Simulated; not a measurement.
# Sb2SCdHg2, r2SCAN: a self-consistent calculation at fixed positions

Program: an electronic-structure code (development build), plane waves with its own PAW datasets. The cell is a crystal's, with a point defect. It was generated, and needn't be a real material.

## Input

Lengths are in Å, energies in eV and positions fractional. Keys for the starting density, mixing and convergence are left out.

```yaml
crystal:
  lattice:
    - [-3.210917, 0.002248, 3.210305]
    - [3.156831, -0.029716, 3.156219]
    - [-0.031964, 6.660633, -0.027467]
  atoms:
    - { symbol: Sb, position: [0.016285, 0.091046, 0.009012] }
    - { symbol: Sb, position: [0.473378, 0.415987, 0.476681] }
    - { symbol: S, position: [0.950098, 0.004512, 0.473328] }
    - { symbol: Cd, position: [0.505087, 0.546356, 0.006852] }
    - { symbol: Hg, position: [0.001261, 0.492055, 0.22835] }
    - { symbol: Hg, position: [0.459781, 0.989394, 0.752397] }
kpoints:
  mp_grid: { grid: [4, 4, 3], shift: [0.0, 0.5, 0.5] }
magnetization:
  spin_polarized: false
scf:
  occupations: { method: fermi_dirac }
  lower_state_search: "off"
hamiltonian:
  pseudopotentials: { kind: paw }
  xc: r2scan
total_charge: -1
basis:
  ecutwfc: 500
```

## Result

- Free energy: -49809.5007 eV per cell, -8301.5835 eV per atom (its zero depends on the PAW datasets)
- Energy extrapolated to zero smearing: -49809.4585 eV per cell
- Valence electrons: 97
- k-points at the start of the run: 24
- Spin: not polarised

Electrons near each atom are the smooth valence density's integral over a sphere (radii in Å: Sb 1.40, S 1.32, Cd 1.40, Hg 1.40). The spheres may overlap, only waves up to 11 Å⁻¹ are summed, and the values aren't ionic charges.

| Atom | Electrons |
|---|---|
| Sb 1 | 13.53 |
| Sb 2 | 13.23 |
| S 3 | 5.33 |
| Cd 4 | 18.98 |
| Hg 5 | 19.13 |
| Hg 6 | 18.90 |

Long-wave Fourier components of the smooth valence density, as its integral over the cell times exp(-iG·r), in electrons:

| h k l | d, Å | Re | Im |
|---|---|---|---|
| 0 0 1 | 6.660 | 16.0 | -4.09 |
| 1 0 0 | 4.540 | -11.9 | -5.40 |
| 0 1 0 | 4.464 | -11.7 | -7.09 |
| 1 0 1 | 3.753 | 7.13 | -27.6 |
| 1 0 -1 | 3.750 | 0.28 | 27.6 |
| 0 1 -1 | 3.730 | 0.37 | -25.9 |
| 0 1 1 | 3.686 | -4.82 | 33.5 |
| 0 0 2 | 3.330 | 9.46 | -1.76 |
| 1 -1 0 | 3.183 | 7.39 | 3.87 |
| 1 1 0 | 3.183 | 4.99 | -8.17 |
| 1 -1 1 | 2.883 | 11.2 | 6.98 |
| 1 1 -1 | 2.881 | 4.67 | -13.9 |
| 1 1 1 | 2.862 | 12.1 | -17.4 |
| 1 -1 -1 | 2.861 | 5.19 | 11.9 |

This state isn't known to be the ground state.
